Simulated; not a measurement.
# As4O2Rb6, PBEsol: a self-consistent calculation at fixed positions

Program: an electronic-structure code (development build), plane waves with its own PAW datasets. The cell is a known structure type with other elements put in, at an estimated volume. It was generated, and needn't be a real material.

## Input

Lengths are in Å, energies in eV and positions fractional. Keys for the starting density, mixing and convergence are left out.

```yaml
crystal:
  lattice:
    - [4.873408, 4.709282, 0.0]
    - [4.873408, -4.709282, 0.0]
    - [3.461197, 0.0, -8.980635]
  atoms:
    - { symbol: As, position: [0.0956, 0.6534, 0.6431] }
    - { symbol: As, position: [0.3466, 0.9044, 0.8569] }
    - { symbol: As, position: [0.9044, 0.3466, 0.3569] }
    - { symbol: As, position: [0.6534, 0.0956, 0.1431] }
    - { symbol: O, position: [0.22, 0.78, 0.75] }
    - { symbol: O, position: [0.78, 0.22, 0.25] }
    - { symbol: Rb, position: [0.1523, 0.8477, 0.25] }
    - { symbol: Rb, position: [0.8477, 0.1523, 0.75] }
    - { symbol: Rb, position: [0.346, 0.2414, 0.5181] }
    - { symbol: Rb, position: [0.7586, 0.654, 0.9819] }
    - { symbol: Rb, position: [0.654, 0.7586, 0.4819] }
    - { symbol: Rb, position: [0.2414, 0.346, 0.0181] }
kpoints:
  mp_grid: { grid: [3, 3, 2], shift: [0.5, 0.5, 0.5] }
magnetization:
  spin_polarized: false
scf:
  occupations: { method: fermi_dirac, width: 0.0431 }
  lower_state_search: "off"
hamiltonian:
  pseudopotentials: { kind: paw }
  xc: pbesol
basis:
  ecutwfc: 420
```

## Result

- Free energy: -39674.7379 eV per cell, -3306.2282 eV per atom (its zero depends on the PAW datasets)
- Energy extrapolated to zero smearing: -39674.6941 eV per cell
- Valence electrons: 126
- k-points at the start of the run: 6
- Spin: not polarised

Electrons near each atom are the smooth valence density's integral over a sphere (radii in Å: As 1.40, O 0.95, Rb 1.40). The spheres may overlap, only waves up to 11 Å⁻¹ are summed, and the values aren't ionic charges.

| Atom | Electrons |
|---|---|
| As 1 | 14.11 |
| As 2 | 14.11 |
| As 3 | 14.11 |
| As 4 | 14.11 |
| O 5 | 5.66 |
| O 6 | 5.66 |
| Rb 7 | 7.46 |
| Rb 8 | 7.46 |
| Rb 9 | 7.45 |
| Rb 10 | 7.45 |
| Rb 11 | 7.45 |
| Rb 12 | 7.45 |

Long-wave Fourier components of the smooth valence density, as its integral over the cell times exp(-iG·r), in electrons:

| h k l | d, Å | Re | Im |
|---|---|---|---|
| 0 1 0 | 6.542 | 10.1 | 0.00 |
| 1 0 0 | 6.542 | 10.1 | 0.00 |
| 0 1 1 | 6.091 | -13.7 | 0.00 |
| 1 0 1 | 6.091 | 13.7 | 0.00 |
| 0 1 -1 | 4.737 | 41.3 | 0.00 |
| 1 0 -1 | 4.737 | -41.3 | 0.00 |
| 1 -1 0 | 4.709 | -41.2 | 0.00 |
| 1 1 0 | 4.547 | 1.48 | 0.00 |
| 0 0 2 | 4.490 | -10.1 | 0.00 |
| 0 1 2 | 4.251 | -14.5 | 0.00 |
| 1 0 2 | 4.251 | -14.5 | 0.00 |
| 1 -1 1 | 4.171 | 7.76 | 0.00 |
| 1 -1 -1 | 4.171 | -7.76 | 0.00 |
| 1 1 2 | 3.993 | 9.97 | 0.00 |

This state isn't known to be the ground state.
